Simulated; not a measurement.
# Sn16Co7, PBE: a self-consistent calculation at fixed positions

Program: an electronic-structure code (development build), plane waves with its own PAW datasets. The cell is a crystal's, with a point defect. It was generated, and needn't be a real material.

## Input

Lengths are in Å, energies in eV and positions fractional. Keys for the starting density, mixing and convergence are left out.

```yaml
crystal:
  lattice:
    - [-3.05397, 9.157282, 2.637527]
    - [3.06989, 3.054832, 7.922738]
    - [3.076949, 3.062715, -2.646722]
  atoms:
    - { symbol: Sn, position: [0.23805, 0.071127, 0.481884] }
    - { symbol: Sn, position: [0.755652, 0.574163, 0.49711] }
    - { symbol: Sn, position: [0.76136, 0.074483, 0.953348] }
    - { symbol: Sn, position: [0.254244, 0.598636, 0.989601] }
    - { symbol: Sn, position: [0.909721, 0.169057, 0.434819] }
    - { symbol: Sn, position: [0.414157, 0.680799, 0.428819] }
    - { symbol: Sn, position: [0.408516, 0.186891, 0.950279] }
    - { symbol: Sn, position: [0.896664, 0.659278, 0.908034] }
    - { symbol: Sn, position: [0.74862, 0.418465, 0.02734] }
    - { symbol: Sn, position: [0.262891, 0.910115, 0.985763] }
    - { symbol: Sn, position: [0.234525, 0.431488, 0.524931] }
    - { symbol: Sn, position: [0.741364, 0.930335, 0.508036] }
    - { symbol: Sn, position: [0.089969, 0.326571, 0.069445] }
    - { symbol: Sn, position: [0.608391, 0.823982, 0.094196] }
    - { symbol: Sn, position: [0.584672, 0.32728, 0.594561] }
    - { symbol: Sn, position: [0.087825, 0.834861, 0.567045] }
    - { symbol: Co, position: [0.006676, 0.127231, 0.868364] }
    - { symbol: Co, position: [0.501712, 0.615532, 0.855203] }
    - { symbol: Co, position: [0.496071, 0.129152, 0.389149] }
    - { symbol: Co, position: [0.997951, 0.630821, 0.387711] }
    - { symbol: Co, position: [0.000977, 0.378439, 0.62611] }
    - { symbol: Co, position: [0.501213, 0.389865, 0.12428] }
    - { symbol: Co, position: [0.00211, 0.888331, 0.13724] }
kpoints:
  mp_grid: { grid: [2, 3, 4], shift: [0.5, 0.0, 0.5] }
magnetization:
  spin_polarized: false
scf:
  occupations: { method: methfessel_paxton, width: 0.0915 }
  lower_state_search: "off"
hamiltonian:
  pseudopotentials: { kind: paw }
  xc: pbe
basis:
  ecutwfc: 420
```

## Result

- Free energy: -132266.2735 eV per cell, -5750.7075 eV per atom (its zero depends on the PAW datasets)
- Energy extrapolated to zero smearing: -132266.2731 eV per cell
- Valence electrons: 343
- k-points at the start of the run: 12
- Spin: not polarised

Electrons near each atom are the smooth valence density's integral over a sphere (radii in Å: Sn 1.40, Co 1.39). The spheres may overlap, only waves up to 11 Å⁻¹ are summed, and the values aren't ionic charges.

| Atom | Electrons |
|---|---|
| Sn 1 | 12.46 |
| Sn 2 | 12.49 |
| Sn 3 | 12.46 |
| Sn 4 | 12.51 |
| Sn 5 | 12.54 |
| Sn 6 | 12.45 |
| Sn 7 | 12.45 |
| Sn 8 | 12.58 |
| Sn 9 | 12.50 |
| Sn 10 | 12.48 |
| Sn 11 | 12.46 |
| Sn 12 | 12.46 |
| Sn 13 | 12.49 |
| Sn 14 | 12.44 |
| Sn 15 | 12.53 |
| Sn 16 | 12.52 |
| Co 17 | 17.10 |
| Co 18 | 17.06 |
| Co 19 | 16.84 |
| Co 20 | 16.96 |
| Co 21 | 17.14 |
| Co 22 | 17.00 |
| Co 23 | 16.97 |

Long-wave Fourier components of the smooth valence density, as its integral over the cell times exp(-iG·r), in electrons:

| h k l | d, Å | Re | Im |
|---|---|---|---|
| 1 0 0 | 8.645 | 17.7 | 1.26 |
| 0 1 0 | 8.005 | -12.6 | -10.1 |
| 1 1 0 | 7.988 | 15.5 | 7.00 |
| 0 0 1 | 4.878 | 5.44 | -3.79 |
| 1 0 1 | 4.868 | -14.0 | 10.4 |
| 1 -1 0 | 4.862 | 13.2 | -9.44 |
| 2 1 0 | 4.851 | -14.6 | -17.7 |
| 0 1 -1 | 4.518 | -5.13 | 13.9 |
| 1 2 0 | 4.510 | 4.15 | 16.3 |
| 1 1 1 | 4.339 | 52.5 | -0.92 |
| 2 0 0 | 4.322 | 52.2 | -1.52 |
| 1 1 -1 | 4.008 | 2.37 | -16.8 |
| 0 2 0 | 4.002 | 3.91 | -14.2 |
| 1 -1 1 | 4.000 | 1.14 | 11.3 |

This state isn't known to be the ground state.
